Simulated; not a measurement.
# N5Nb4, r2SCAN +U: a self-consistent calculation at fixed positions

Program: an electronic-structure code (development build), plane waves with its own PAW datasets. The cell matches entry 1539323 of the Crystallography Open Database, at 1.043 times its volume per atom.

## Input

Lengths are in Å, energies in eV and positions fractional. Keys for the starting density, mixing and convergence are left out.

```yaml
crystal:
  lattice:
    - [-3.4847078, 3.4847078, 2.17914654]
    - [3.4847078, -3.4847078, 2.17914654]
    - [3.4847078, 3.4847078, -2.17914654]
  atoms:
    - { symbol: "N", position: [0.5, 0.5, 0.0] }
    - { symbol: "N", position: [0.3, 0.1, 0.4] }
    - { symbol: "N", position: [0.1, 0.7, 0.8] }
    - { symbol: "N", position: [0.7, 0.9, 0.6] }
    - { symbol: "N", position: [0.9, 0.3, 0.2] }
    - { symbol: Nb, position: [0.2, 0.4, 0.6] }
    - { symbol: Nb, position: [0.4, 0.8, 0.2] }
    - { symbol: Nb, position: [0.8, 0.6, 0.4] }
    - { symbol: Nb, position: [0.6, 0.2, 0.8] }
kpoints:
  mp_grid: { grid: [5, 5, 4], shift: [0.5, 0.5, 0.5] }
magnetization:
  spin_polarized: false
scf:
  occupations: { method: fermi_dirac }
  lower_state_search: "off"
hamiltonian:
  pseudopotentials: { kind: paw }
  xc: r2scan
  hubbard:
    projectors: all-electron-ortho-atomic
    sites: [{ species: Nb, l: d, u_eff: 3.64 }]
basis:
  ecutwfc: 500
```

## Result

- Free energy: -20172.0152 eV per cell, -2241.3350 eV per atom (its zero depends on the PAW datasets)
- Energy extrapolated to zero smearing: -20171.9507 eV per cell
- Valence electrons: 77
- k-points at the start of the run: 50
- Spin: not polarised

Electrons near each atom are the smooth valence density's integral over a sphere (radii in Å: N 1.02, Nb 1.40). The spheres may overlap, only waves up to 11 Å⁻¹ are summed, and the values aren't ionic charges.

| Atom | Electrons |
|---|---|
| N 1 | 4.91 |
| N 2 | 5.05 |
| N 3 | 5.05 |
| N 4 | 5.05 |
| N 5 | 5.05 |
| Nb 6 | 11.54 |
| Nb 7 | 11.54 |
| Nb 8 | 11.54 |
| Nb 9 | 11.54 |

Eigenvalues of the Hubbard occupation matrices (for one spin):

- Nb 6 4d: 0.33 0.33 0.34 0.40 0.41
- Nb 7 4d: 0.33 0.33 0.34 0.40 0.41
- Nb 8 4d: 0.33 0.33 0.34 0.40 0.41
- Nb 9 4d: 0.33 0.33 0.34 0.40 0.41

Long-wave Fourier components of the smooth valence density, as its integral over the cell times exp(-iG·r), in electrons:

| h k l | d, Å | Re | Im |
|---|---|---|---|
| 0 0 1 | 4.928 | -9.67 | 0.00 |
| 1 -1 0 | 4.928 | -9.67 | 0.00 |
| 0 1 0 | 3.695 | -8.05 | 0.00 |
| 0 1 -1 | 3.695 | -8.05 | 0.00 |
| 1 0 0 | 3.695 | -8.05 | 0.00 |
| 1 0 -1 | 3.695 | -8.05 | 0.00 |
| 1 -1 1 | 3.485 | -7.62 | 0.00 |
| 1 -1 -1 | 3.485 | -7.62 | 0.00 |
| 0 1 1 | 2.535 | 7.07 | 0.00 |
| 0 1 -2 | 2.535 | -5.34 | 0.00 |
| 1 0 1 | 2.535 | -5.34 | 0.00 |
| 1 0 -2 | 2.535 | 7.07 | 0.00 |
| 1 -2 0 | 2.535 | -5.34 | 0.00 |
| 1 -2 1 | 2.535 | 7.06 | 0.00 |

This state isn't known to be the ground state.
